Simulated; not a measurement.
# NiLiN2, r2SCAN: a self-consistent calculation at fixed positions

Program: an electronic-structure code (development build), plane waves with its own PAW datasets. The cell is a known structure type with other elements put in, at an estimated volume. It was generated, and needn't be a real material.

## Input

Lengths are in Å, energies in eV and positions fractional. Keys for the starting density, mixing and convergence are left out.

```yaml
crystal:
  lattice:
    - [2.970374, 0.0, 0.0]
    - [-1.485187, 2.572422, 0.0]
    - [-1.485187, 0.857474, 4.688342]
  atoms:
    - { symbol: Ni, position: [0.0, 0.0, 0.0] }
    - { symbol: Li, position: [0.5, 0.5, 0.5] }
    - { symbol: "N", position: [0.25, 0.75, 0.75] }
    - { symbol: "N", position: [0.75, 0.25, 0.25] }
kpoints:
  mp_grid: { grid: [7, 7, 4], shift: [0.5, 0.5, 0.5] }
magnetization:
  spin_polarized: false
scf:
  occupations: { method: fermi_dirac, width: 0.1016 }
  lower_state_search: "off"
hamiltonian:
  pseudopotentials: { kind: paw }
  xc: r2scan
basis:
  ecutwfc: 500
```

## Result

- Free energy: -6818.3906 eV per cell, -1704.5976 eV per atom (its zero depends on the PAW datasets)
- Energy extrapolated to zero smearing: -6818.3557 eV per cell
- Valence electrons: 31
- k-points at the start of the run: 56
- Spin: not polarised

Electrons near each atom are the smooth valence density's integral over a sphere (radii in Å: Ni 1.38, Li 1.40, N 1.02). The spheres may overlap, only waves up to 11 Å⁻¹ are summed, and the values aren't ionic charges.

| Atom | Electrons |
|---|---|
| Ni 1 | 17.96 |
| Li 2 | 3.65 |
| N 3 | 4.64 |
| N 4 | 4.64 |

Long-wave Fourier components of the smooth valence density, as its integral over the cell times exp(-iG·r), in electrons:

| h k l | d, Å | Re | Im |
|---|---|---|---|
| 0 0 1 | 4.688 | 13.3 | 0.00 |
| 1 0 0 | 2.530 | 10.6 | 0.00 |
| 1 -1 -1 | 2.530 | 10.6 | 0.00 |
| 0 1 0 | 2.530 | 10.6 | 0.00 |
| 0 1 1 | 2.416 | 8.28 | 0.00 |
| 1 0 -1 | 2.416 | 8.28 | 0.00 |
| 1 -1 0 | 2.416 | 8.27 | 0.00 |
| 0 0 2 | 2.344 | 8.26 | 0.00 |
| 0 1 -1 | 2.076 | 16.5 | 0.00 |
| 1 0 1 | 2.076 | 16.5 | 0.00 |
| 1 -1 -2 | 2.076 | 16.5 | 0.00 |
| 0 1 2 | 1.898 | 8.59 | 0.00 |
| 1 0 -2 | 1.898 | 8.59 | 0.00 |
| 1 -1 1 | 1.898 | 8.59 | 0.00 |

This state isn't known to be the ground state.
